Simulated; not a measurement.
# KCd3Co, a composed functional with spin-orbit coupling: a self-consistent calculation at fixed positions

Program: an electronic-structure code (development build), plane waves with its own PAW datasets. The cell is a known structure type with other elements put in, at an estimated volume. It was generated, and needn't be a real material.

## Input

Lengths are in Å, energies in eV and positions fractional. Keys for the starting density, mixing and convergence are left out.

```yaml
crystal:
  lattice:
    - [4.648755, 0.0, 0.0]
    - [0.0, 4.648755, 0.0]
    - [0.0, 0.0, 4.648755]
  atoms:
    - { symbol: K, position: [0.0, 0.0, 0.0] }
    - { symbol: Cd, position: [0.0, 0.5, 0.5] }
    - { symbol: Cd, position: [0.5, 0.0, 0.5] }
    - { symbol: Cd, position: [0.5, 0.5, 0.0] }
    - { symbol: Co, position: [0.5, 0.5, 0.5], spin: 3, spin_axis: [0.0, 0.0, 1.0] }
kpoints:
  mp_grid: { grid: [4, 4, 4], shift: [0, 0, 0] }
magnetization:
  noncollinear: true
  spin_orbit: true
scf:
  occupations: { method: fermi_dirac, width: 0.1088 }
hamiltonian:
  pseudopotentials: { kind: paw_fr }
  xc:
    exchange: hjs_pbesol
    correlation: pbesol
    exx: { coeff: 0.304, omega: 0.202 }
basis:
  ecutwfc: 420
```

## Result

- Free energy: -31254.8705 eV per cell, -6250.9741 eV per atom (its zero depends on the PAW datasets)
- Energy extrapolated to zero smearing: -31254.8474 eV per cell
- Valence electrons: 86
- k-points at the start of the run: 18
- Spin: spinor wavefunctions
- Total spin moment of the cell: about (0.0, 0.0, 1.3) μB

Electrons near each atom are the smooth valence density's integral over a sphere (radii in Å: K 1.40, Cd 1.40, Co 1.39). The spheres may overlap, only waves up to 11 Å⁻¹ are summed, and the values aren't ionic charges. The spin moments are the program's own, under a smooth weight round each atom that overlaps its neighbours', so an atom can show some of a neighbour's spin and they needn't add up to the total.

| Atom | Electrons | Spin moment (x, y, z), μB |
|---|---|---|
| K 1 | 7.95 | 0.00, 0.00, -0.03 |
| Cd 2 | 19.01 | 0.00, 0.00, -0.01 |
| Cd 3 | 19.01 | 0.00, 0.00, -0.01 |
| Cd 4 | 19.01 | 0.00, 0.00, -0.01 |
| Co 5 | 17.40 | 0.00, 0.00, 1.69 |

Long-wave Fourier components of the smooth valence density, as its integral over the cell times exp(-iG·r), in electrons:

| h k l | d, Å | Re | Im |
|---|---|---|---|
| 0 0 1 | 4.649 | -24.9 | 0.00 |
| 0 1 0 | 4.649 | -24.8 | 0.00 |
| 1 0 0 | 4.649 | -24.8 | 0.00 |
| 0 1 1 | 3.287 | 4.35 | 0.00 |
| 0 1 -1 | 3.287 | 4.35 | 0.00 |
| 1 0 1 | 3.287 | 4.35 | 0.00 |
| 1 0 -1 | 3.287 | 4.35 | 0.00 |
| 1 1 0 | 3.287 | 4.39 | 0.00 |
| 1 -1 0 | 3.287 | 4.39 | 0.00 |
| 1 1 1 | 2.684 | 29.9 | 0.00 |
| 1 1 -1 | 2.684 | 29.9 | 0.00 |
| 1 -1 1 | 2.684 | 29.8 | 0.00 |
| 1 -1 -1 | 2.684 | 29.8 | 0.00 |
| 0 0 2 | 2.324 | 47.1 | 0.00 |

This state isn't known to be the ground state.
